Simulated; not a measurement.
# Ni2Al2Cl8, LDA: a self-consistent calculation at fixed positions

Program: an electronic-structure code (development build), plane waves with its own PAW datasets. The cell is a known structure type with other elements put in, then strained and with its atoms displaced. It was generated, and needn't be a real material.

## Input

Lengths are in Å, energies in eV and positions fractional. Keys for the starting density, mixing and convergence are left out.

```yaml
crystal:
  lattice:
    - [5.47656, 0.043223, -0.108741]
    - [0.043223, 5.486929, -0.052322]
    - [-0.201175, -0.096797, 10.348325]
  atoms:
    - { symbol: Ni, position: [0.487221, 0.518742, 0.53264] }
    - { symbol: Ni, position: [0.516554, 0.489691, 0.008545] }
    - { symbol: Al, position: [0.46907, 0.024777, 0.277329] }
    - { symbol: Al, position: [0.000239, 0.493681, 0.761713] }
    - { symbol: Cl, position: [0.785759, 0.236702, 0.387656] }
    - { symbol: Cl, position: [0.174576, 0.26741, 0.639127] }
    - { symbol: Cl, position: [0.22744, 0.794371, 0.360733] }
    - { symbol: Cl, position: [0.776163, 0.745495, 0.625013] }
    - { symbol: Cl, position: [0.771835, 0.72767, 0.117447] }
    - { symbol: Cl, position: [0.219815, 0.735004, 0.8534] }
    - { symbol: Cl, position: [0.265631, 0.166085, 0.124256] }
    - { symbol: Cl, position: [0.794328, 0.224856, 0.885072] }
kpoints:
  mp_grid: { grid: [4, 4, 2], shift: [0.5, 0.0, 0.5] }
magnetization:
  spin_polarized: false
scf:
  occupations: { method: methfessel_paxton, width: 0.0349 }
  lower_state_search: "off"
hamiltonian:
  pseudopotentials: { kind: paw }
  xc: lda
basis:
  ecutwfc: 420
```

## Result

- Free energy: -20932.7789 eV per cell, -1744.3982 eV per atom (its zero depends on the PAW datasets)
- Energy extrapolated to zero smearing: -20932.7779 eV per cell
- Valence electrons: 98
- k-points at the start of the run: 16
- Spin: not polarised

Electrons near each atom are the smooth valence density's integral over a sphere (radii in Å: Ni 1.38, Al 1.40, Cl 1.28). The spheres may overlap, only waves up to 11 Å⁻¹ are summed, and the values aren't ionic charges.

| Atom | Electrons |
|---|---|
| Ni 1 | 17.22 |
| Ni 2 | 17.26 |
| Al 3 | 2.47 |
| Al 4 | 2.95 |
| Cl 5 | 6.11 |
| Cl 6 | 6.30 |
| Cl 7 | 6.23 |
| Cl 8 | 6.24 |
| Cl 9 | 6.16 |
| Cl 10 | 6.28 |
| Cl 11 | 6.25 |
| Cl 12 | 6.17 |

Long-wave Fourier components of the smooth valence density, as its integral over the cell times exp(-iG·r), in electrons:

| h k l | d, Å | Re | Im |
|---|---|---|---|
| 0 0 1 | 10.341 | 0.51 | 3.57 |
| 0 1 0 | 5.486 | -28.8 | 1.23 |
| 1 0 0 | 5.473 | -23.9 | 0.56 |
| 0 0 2 | 5.170 | 26.5 | -7.89 |
| 1 0 -1 | 4.917 | -1.59 | -0.65 |
| 0 1 -1 | 4.883 | 0.39 | 5.85 |
| 0 1 1 | 4.809 | -0.04 | -10.8 |
| 1 0 1 | 4.761 | -1.62 | 5.57 |
| 1 1 0 | 3.904 | 28.7 | -4.81 |
| 1 -1 0 | 3.845 | 26.7 | -1.15 |
| 1 0 -2 | 3.834 | -29.0 | -2.96 |
| 0 1 -2 | 3.798 | -29.6 | -9.74 |
| 0 1 2 | 3.728 | -26.4 | 7.34 |
| 1 1 -1 | 3.703 | 1.72 | -1.26 |

This state isn't known to be the ground state.
